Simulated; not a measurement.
# SrPt, a composed functional: a self-consistent calculation at fixed positions

Program: an electronic-structure code (development build), plane waves with its own PAW datasets. The cell is a known structure type with other elements put in, then strained and with its atoms displaced. It was generated, and needn't be a real material.

## Input

Lengths are in Å, energies in eV and positions fractional. Keys for the starting density, mixing and convergence are left out.

```yaml
crystal:
  lattice:
    - [-0.010821, 2.765606, 2.748671]
    - [2.757171, -0.032239, 2.77009]
    - [2.77254, 2.802393, -0.047608]
  atoms:
    - { symbol: Sr, position: [0.014597, 0.001183, 0.000131] }
    - { symbol: Pt, position: [0.483848, 0.509199, 0.521671] }
kpoints:
  mp_grid: { grid: [6, 6, 6], shift: [0.0, 0.5, 0.0] }
magnetization:
  spin_polarized: false
scf:
  occupations: { method: fermi_dirac }
  lower_state_search: "off"
hamiltonian:
  pseudopotentials: { kind: paw }
  xc:
    exchange: { pbe: { weight: 1.0, kappa: 0.563, mu: 0.2637 } }
    correlation: pbe
basis:
  ecutwfc: 420
```

## Result

- Free energy: -16138.7305 eV per cell, -8069.3653 eV per atom (its zero depends on the PAW datasets)
- Energy extrapolated to zero smearing: -16138.7290 eV per cell
- Valence electrons: 28
- k-points at the start of the run: 108
- Spin: not polarised

Electrons near each atom are the smooth valence density's integral over a sphere (radii in Å: Sr 1.40, Pt 1.40). The spheres may overlap, only waves up to 11 Å⁻¹ are summed, and the values aren't ionic charges.

| Atom | Electrons |
|---|---|
| Sr 1 | 8.43 |
| Pt 2 | 17.19 |

Long-wave Fourier components of the smooth valence density, as its integral over the cell times exp(-iG·r), in electrons:

| h k l | d, Å | Re | Im |
|---|---|---|---|
| 0 0 1 | 3.253 | -6.54 | 1.60 |
| 0 1 0 | 3.229 | -6.59 | 0.64 |
| 1 0 0 | 3.197 | -6.52 | -1.64 |
| 1 1 1 | 3.180 | -6.51 | 0.57 |
| 1 0 1 | 2.800 | 14.5 | -0.75 |
| 1 1 0 | 2.783 | 14.4 | 0.04 |
| 0 1 1 | 2.770 | 14.1 | -2.00 |
| 0 1 -1 | 1.998 | 8.65 | 0.49 |
| 1 0 -1 | 1.972 | 8.26 | 1.27 |
| 1 1 2 | 1.970 | 8.26 | -1.64 |
| 1 -1 0 | 1.968 | 8.32 | 0.80 |
| 1 2 1 | 1.954 | 8.20 | -1.15 |
| 2 1 1 | 1.950 | 8.21 | -0.35 |
| 1 0 2 | 1.699 | -3.12 | 0.65 |

This state isn't known to be the ground state.
